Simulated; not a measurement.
# Zr, PBE: a self-consistent calculation at fixed positions

Program: an electronic-structure code (development build), plane waves with its own PAW datasets. The system is an isolated atom, molecule or cluster in a periodic box.

## Input

Lengths are in Å, energies in eV and positions fractional. Keys for the starting density, mixing and convergence are left out.

```yaml
crystal:
  lattice:
    - [9.85089, 0.0, 0.0]
    - [0.0, 10.130164, 0.0]
    - [0.0, 0.0, 9.930136]
  atoms:
    - { symbol: Zr, position: [0.5, 0.5, 0.5], spin: 2.0 }
kpoints:
  mp_grid: { grid: [1, 1, 1], shift: [0.0, 0.0, 0.0] }
magnetization:
  spin_polarized: true
scf:
  occupations: { method: methfessel_paxton, width: 0.1962 }
hamiltonian:
  pseudopotentials: { kind: paw }
  xc: pbe
basis:
  ecutwfc: 420
```

## Result

- Free energy: -4177.6544 eV per cell, -4177.6544 eV per atom (its zero depends on the PAW datasets)
- Energy extrapolated to zero smearing: -4177.6608 eV per cell
- Valence electrons: 12
- k-points at the start of the run: 1 (the crystal's symmetry wasn't imposed)
- Spin: collinear
- Total spin moment of the cell: about 4.0 μB

Electrons near each atom are the smooth valence density's integral over a sphere (radii in Å: Zr 1.40). The spheres may overlap, only waves up to 11 Å⁻¹ are summed, and the values aren't ionic charges. The spin moments are the program's own, from other spheres that don't overlap.

| Atom | Electrons | Spin moment, μB |
|---|---|---|
| Zr 1 | 9.98 | 3.98 |

Long-wave Fourier components of the smooth valence density, as its integral over the cell times exp(-iG·r), in electrons:

| h k l | d, Å | Re | Im |
|---|---|---|---|
| 0 1 0 | 10.130 | -11.1 | 0.00 |
| 0 0 1 | 9.930 | -11.0 | 0.00 |
| 1 0 0 | 9.851 | -11.0 | 0.00 |
| 0 1 1 | 7.091 | 10.3 | 0.00 |
| 0 1 -1 | 7.091 | 10.3 | 0.00 |
| 1 1 0 | 7.062 | 10.2 | 0.00 |
| 1 -1 0 | 7.062 | 10.2 | 0.00 |
| 1 0 1 | 6.994 | 10.2 | 0.00 |
| 1 0 -1 | 6.994 | 10.2 | 0.00 |
| 1 1 1 | 5.755 | -9.55 | 0.00 |
| 1 1 -1 | 5.755 | -9.51 | 0.00 |
| 1 -1 1 | 5.755 | -9.55 | 0.00 |
| 1 -1 -1 | 5.755 | -9.51 | 0.00 |
| 0 2 0 | 5.065 | 9.02 | 0.00 |

This state isn't known to be the ground state.
